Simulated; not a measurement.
# Mn2F6, r2SCAN with spin-orbit coupling: a self-consistent calculation at fixed positions

Program: an electronic-structure code (development build), plane waves with its own PAW datasets. The cell is a known structure type with other elements put in, at an estimated volume. It was generated, and needn't be a real material.

## Input

Lengths are in Å, energies in eV and positions fractional. Keys for the starting density, mixing and convergence are left out.

```yaml
crystal:
  lattice:
    - [4.737971, 0.0, 0.0]
    - [-2.368985, 4.103207, 0.0]
    - [0.0, -2.735468, 4.493387]
  atoms:
    - { symbol: Mn, position: [0.0, 0.0, 0.0], spin: 4.5, spin_axis: [0.0, -0.52, 0.85417] }
    - { symbol: Mn, position: [0.5, 0.0, 0.5], spin: 4.5, spin_axis: [0.0, -0.52, 0.85417] }
    - { symbol: F, position: [0.909, 0.5, 0.75] }
    - { symbol: F, position: [0.25, 0.159, 0.75] }
    - { symbol: F, position: [0.591, 0.841, 0.75] }
    - { symbol: F, position: [0.091, 0.5, 0.25] }
    - { symbol: F, position: [0.75, 0.841, 0.25] }
    - { symbol: F, position: [0.409, 0.159, 0.25] }
kpoints:
  mp_grid: { grid: [5, 5, 4], shift: [0.0, 0.5, 0.5] }
magnetization:
  noncollinear: true
  spin_orbit: true
scf:
  occupations: { method: cold, width: 0.1282 }
hamiltonian:
  pseudopotentials: { kind: paw_fr }
  xc: r2scan
basis:
  ecutwfc: 500
```

## Result

- Free energy: -12669.0067 eV per cell, -1583.6258 eV per atom (its zero depends on the PAW datasets)
- Energy extrapolated to zero smearing: -12669.0067 eV per cell
- Valence electrons: 72
- k-points at the start of the run: 30
- Spin: spinor wavefunctions
- Total spin moment of the cell: about (0.0, -4.2, 6.8) μB

Electrons near each atom are the smooth valence density's integral over a sphere (radii in Å: Mn 1.40, F 0.96). The spheres may overlap, only waves up to 11 Å⁻¹ are summed, and the values aren't ionic charges. The spin moments are the program's own, under a smooth weight round each atom that overlaps its neighbours', so an atom can show some of a neighbour's spin and they needn't add up to the total.

| Atom | Electrons | Spin moment (x, y, z), μB |
|---|---|---|
| Mn 1 | 15.08 | 0.00, -1.87, 3.07 |
| Mn 2 | 15.08 | 0.00, -1.87, 3.07 |
| F 3 | 6.77 | 0.00, -0.22, 0.35 |
| F 4 | 6.77 | 0.00, -0.22, 0.36 |
| F 5 | 6.77 | 0.00, -0.22, 0.36 |
| F 6 | 6.77 | 0.00, -0.22, 0.35 |
| F 7 | 6.77 | 0.00, -0.22, 0.36 |
| F 8 | 6.77 | 0.00, -0.22, 0.36 |

Long-wave Fourier components of the smooth valence density, as its integral over the cell times exp(-iG·r), in electrons:

| h k l | d, Å | Re | Im |
|---|---|---|---|
| 0 1 0 | 3.505 | 22.8 | 0.00 |
| 1 0 -1 | 3.505 | 22.8 | 0.00 |
| 1 -1 1 | 3.505 | 22.8 | 0.00 |
| 1 -1 -1 | 2.604 | 17.7 | 0.00 |
| 1 0 1 | 2.604 | 17.7 | 0.00 |
| 0 1 -2 | 2.604 | 17.7 | 0.00 |
| 1 1 -1 | 2.369 | 3.41 | 0.00 |
| 1 -2 1 | 2.369 | 3.41 | 0.00 |
| 2 -1 0 | 2.369 | 3.41 | 0.00 |
| 0 0 2 | 2.247 | -10.2 | 0.00 |
| 1 1 0 | 2.096 | -21.8 | 0.00 |
| 1 -2 0 | 2.096 | 21.8 | 0.00 |
| 1 1 -2 | 2.096 | 21.8 | 0.00 |
| 1 -2 2 | 2.096 | -21.8 | 0.00 |

This state isn't known to be the ground state.
